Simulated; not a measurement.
# Ca4C6H2Li2, PBE: a self-consistent calculation at fixed positions

Program: an electronic-structure code (development build), plane waves with its own PAW datasets. The cell is a crystal's, with a point defect. It was generated, and needn't be a real material.

## Input

Lengths are in Å, energies in eV and positions fractional. Keys for the starting density, mixing and convergence are left out.

```yaml
crystal:
  lattice:
    - [6.809993, -0.079521, 0.0329]
    - [-0.079521, 6.926571, -0.010128]
    - [0.018089, -0.005569, 3.785665]
  atoms:
    - { symbol: Ca, position: [0.181127, 0.67996, 0.499611] }
    - { symbol: Ca, position: [0.336493, 0.167602, 0.526035] }
    - { symbol: Ca, position: [0.82835, 0.323513, 0.513863] }
    - { symbol: Ca, position: [0.667391, 0.834325, 0.500712] }
    - { symbol: C, position: [0.62713, 0.148863, 0.019217] }
    - { symbol: C, position: [0.885372, 0.646779, 0.009356] }
    - { symbol: C, position: [0.365016, 0.86298, 0.034998] }
    - { symbol: H, position: [0.136739, 0.359116, 0.999893] }
    - { symbol: C, position: [0.99642, 0.502297, 0.029954] }
    - { symbol: C, position: [0.48841, 0.008418, 0.003362] }
    - { symbol: Li, position: [0.994437, 0.005636, 0.966878] }
    - { symbol: Li, position: [0.492894, 0.492898, 0.009789] }
    - { symbol: C, position: [0.009082, 0.00817, 0.493211] }
    - { symbol: H, position: [0.506689, 0.50768, 0.473657] }
kpoints:
  mp_grid: { grid: [3, 3, 5], shift: [0.5, 0.5, 0.5] }
magnetization:
  spin_polarized: false
scf:
  occupations: { method: gaussian, width: 0.0436 }
  lower_state_search: "off"
hamiltonian:
  pseudopotentials: { kind: paw }
  xc: pbe
basis:
  ecutwfc: 420
```

## Result

- Free energy: -9210.7921 eV per cell, -657.9137 eV per atom (its zero depends on the PAW datasets)
- Energy extrapolated to zero smearing: -9210.7886 eV per cell
- Valence electrons: 72
- k-points at the start of the run: 23
- Spin: not polarised

Electrons near each atom are the smooth valence density's integral over a sphere (radii in Å: Ca 1.40, C 1.06, H 0.66, Li 1.40). The spheres may overlap, only waves up to 11 Å⁻¹ are summed, and the values aren't ionic charges.

| Atom | Electrons |
|---|---|
| Ca 1 | 8.61 |
| Ca 2 | 8.66 |
| Ca 3 | 8.60 |
| Ca 4 | 8.55 |
| C 5 | 4.08 |
| C 6 | 4.14 |
| C 7 | 4.17 |
| H 8 | 0.59 |
| C 9 | 4.35 |
| C 10 | 4.80 |
| Li 11 | 3.56 |
| Li 12 | 2.77 |
| C 13 | 3.52 |
| H 14 | 0.65 |

Long-wave Fourier components of the smooth valence density, as its integral over the cell times exp(-iG·r), in electrons:

| h k l | d, Å | Re | Im |
|---|---|---|---|
| 0 1 0 | 6.925 | 5.92 | 1.55 |
| 1 0 0 | 6.808 | 0.20 | 1.10 |
| 1 -1 0 | 4.912 | -11.5 | -3.11 |
| 1 1 0 | 4.800 | -6.11 | 0.17 |
| 0 0 1 | 3.785 | -11.3 | -0.07 |
| 0 2 0 | 3.463 | -3.49 | -2.27 |
| 2 0 0 | 3.404 | -0.94 | 3.03 |
| 0 1 -1 | 3.325 | -3.18 | 0.33 |
| 1 0 1 | 3.322 | -2.19 | 1.54 |
| 0 1 1 | 3.318 | 0.18 | 1.98 |
| 1 0 -1 | 3.295 | -2.67 | 0.85 |
| 1 -2 0 | 3.116 | 13.2 | 0.77 |
| 2 -1 0 | 3.083 | -9.30 | -0.26 |
| 1 2 0 | 3.058 | -9.24 | -1.72 |

This state isn't known to be the ground state.
